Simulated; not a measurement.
# InNSc3, a composed functional: a self-consistent calculation at fixed positions

Program: an electronic-structure code (development build), plane waves with its own PAW datasets. The cell matches entry 1533894 of the Crystallography Open Database, at 0.996 times its volume per atom.

## Input

Lengths are in Å, energies in eV and positions fractional. Keys for the starting density, mixing and convergence are left out.

```yaml
crystal:
  lattice:
    - [4.44244, 0.0, 0.0]
    - [0.0, 4.44244, 0.0]
    - [0.0, 0.0, 4.44244]
  atoms:
    - { symbol: In, position: [0.0, 0.0, 0.0] }
    - { symbol: "N", position: [0.5, 0.5, 0.5] }
    - { symbol: Sc, position: [0.5, 0.5, 0.0] }
    - { symbol: Sc, position: [0.0, 0.5, 0.5] }
    - { symbol: Sc, position: [0.5, 0.0, 0.5] }
kpoints:
  mp_grid: { grid: [4, 4, 4], shift: [0.0, 0.0, 0.0] }
magnetization:
  spin_polarized: false
scf:
  occupations: { method: fermi_dirac }
  lower_state_search: "off"
hamiltonian:
  pseudopotentials: { kind: paw }
  xc: { exchange: r2scan, correlation: pbe }
basis:
  ecutwfc: 500
```

## Result

- Free energy: -12424.3527 eV per cell, -2484.8705 eV per atom (its zero depends on the PAW datasets)
- Energy extrapolated to zero smearing: -12424.3142 eV per cell
- Valence electrons: 51
- k-points at the start of the run: 10
- Spin: not polarised

Electrons near each atom are the smooth valence density's integral over a sphere (radii in Å: In 1.40, N 1.02, Sc 1.40). The spheres may overlap, only waves up to 11 Å⁻¹ are summed, and the values aren't ionic charges.

| Atom | Electrons |
|---|---|
| In 1 | 11.66 |
| N 2 | 4.99 |
| Sc 3 | 9.66 |
| Sc 4 | 9.66 |
| Sc 5 | 9.66 |

Long-wave Fourier components of the smooth valence density, as its integral over the cell times exp(-iG·r), in electrons:

| h k l | d, Å | Re | Im |
|---|---|---|---|
| 0 0 1 | 4.442 | -2.50 | 0.00 |
| 0 1 0 | 4.442 | -2.50 | 0.00 |
| 1 0 0 | 4.442 | -2.50 | 0.00 |
| 0 1 1 | 3.141 | 4.99 | 0.00 |
| 0 1 -1 | 3.141 | 4.99 | 0.00 |
| 1 0 1 | 3.141 | 4.99 | 0.00 |
| 1 0 -1 | 3.141 | 4.99 | 0.00 |
| 1 1 0 | 3.141 | 4.99 | 0.00 |
| 1 -1 0 | 3.141 | 4.99 | 0.00 |
| 1 1 1 | 2.565 | 19.7 | 0.00 |
| 1 1 -1 | 2.565 | 19.7 | 0.00 |
| 1 -1 1 | 2.565 | 19.7 | 0.00 |
| 1 -1 -1 | 2.565 | 19.7 | 0.00 |
| 0 0 2 | 2.221 | 22.0 | 0.00 |

This state isn't known to be the ground state.
